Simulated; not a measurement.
# Al8C3N4, r2SCAN: a self-consistent calculation at fixed positions

Program: an electronic-structure code (development build), plane waves with its own PAW datasets. The cell matches entry 2311039 of the Crystallography Open Database, at 0.998 times its volume per atom.

## Input

Lengths are in Å, energies in eV and positions fractional. Keys for the starting density, mixing and convergence are left out.

```yaml
crystal:
  lattice:
    - [3.208657, 0.0, 0.0]
    - [-1.604328, 2.778781, 0.0]
    - [0.0, -1.852517, 18.346601]
  atoms:
    - { symbol: Al, position: [0.6852, 0.3704, 0.0556] }
    - { symbol: Al, position: [0.2268, 0.4536, 0.6804] }
    - { symbol: C, position: [0.1898, 0.3796, 0.5694] }
    - { symbol: Al, position: [0.9365, 0.873, 0.8095] }
    - { symbol: Al, position: [0.0633, 0.1266, 0.1899] }
    - { symbol: "N", position: [0.7212, 0.4424, 0.1636] }
    - { symbol: Al, position: [0.8522, 0.7044, 0.5566] }
    - { symbol: C, position: [0.8112, 0.6224, 0.4336] }
    - { symbol: Al, position: [0.315, 0.63, 0.945] }
    - { symbol: "N", position: [0.2788, 0.5576, 0.8364] }
    - { symbol: Al, position: [0.1494, 0.2988, 0.4482] }
    - { symbol: "N", position: [0.0993, 0.1986, 0.2979] }
    - { symbol: C, position: [0.0, 0.0, 0.0] }
    - { symbol: "N", position: [0.9005, 0.801, 0.7015] }
    - { symbol: Al, position: [0.7752, 0.5504, 0.3256] }
kpoints:
  mp_grid: { grid: [6, 6, 1], shift: [0.0, 0.0, 0.5] }
magnetization:
  spin_polarized: false
scf:
  occupations: { method: fermi_dirac }
  lower_state_search: "off"
hamiltonian:
  pseudopotentials: { kind: paw }
  xc: r2scan
basis:
  ecutwfc: 500
```

## Result

- Free energy: -6629.0235 eV per cell, -441.9349 eV per atom (its zero depends on the PAW datasets)
- Energy extrapolated to zero smearing: -6628.9782 eV per cell
- Valence electrons: 56
- k-points at the start of the run: 13
- Spin: not polarised

Electrons near each atom are the smooth valence density's integral over a sphere (radii in Å: Al 1.40, C 1.06, N 1.02). The spheres may overlap, only waves up to 11 Å⁻¹ are summed, and the values aren't ionic charges.

| Atom | Electrons |
|---|---|
| Al 1 | 2.68 |
| Al 2 | 3.27 |
| C 3 | 4.25 |
| Al 4 | 3.16 |
| Al 5 | 3.15 |
| N 6 | 5.12 |
| Al 7 | 3.40 |
| C 8 | 4.26 |
| Al 9 | 2.67 |
| N 10 | 5.11 |
| Al 11 | 3.40 |
| N 12 | 5.13 |
| C 13 | 4.00 |
| N 14 | 5.17 |
| Al 15 | 3.18 |

Long-wave Fourier components of the smooth valence density, as its integral over the cell times exp(-iG·r), in electrons:

| h k l | d, Å | Re | Im |
|---|---|---|---|
| 0 0 1 | 18.347 | -1.63 | 0.18 |
| 0 0 2 | 9.173 | -2.46 | -0.16 |
| 0 0 3 | 6.115 | -0.13 | -0.02 |
| 0 0 4 | 4.587 | 1.19 | 0.05 |
| 0 0 5 | 3.669 | 1.98 | -0.11 |
| 0 0 6 | 3.058 | 7.54 | 0.26 |
| 1 0 0 | 2.775 | 9.21 | 0.00 |
| 1 -1 0 | 2.775 | 9.21 | 0.00 |
| 0 1 -1 | 2.775 | 9.21 | 0.00 |
| 1 0 -1 | 2.765 | -6.11 | -0.03 |
| 1 -1 1 | 2.765 | -6.11 | 0.03 |
| 0 1 0 | 2.765 | -6.11 | 0.03 |
| 1 0 1 | 2.724 | 2.02 | -0.01 |
| 1 -1 -1 | 2.724 | 2.02 | 0.01 |

This state isn't known to be the ground state.
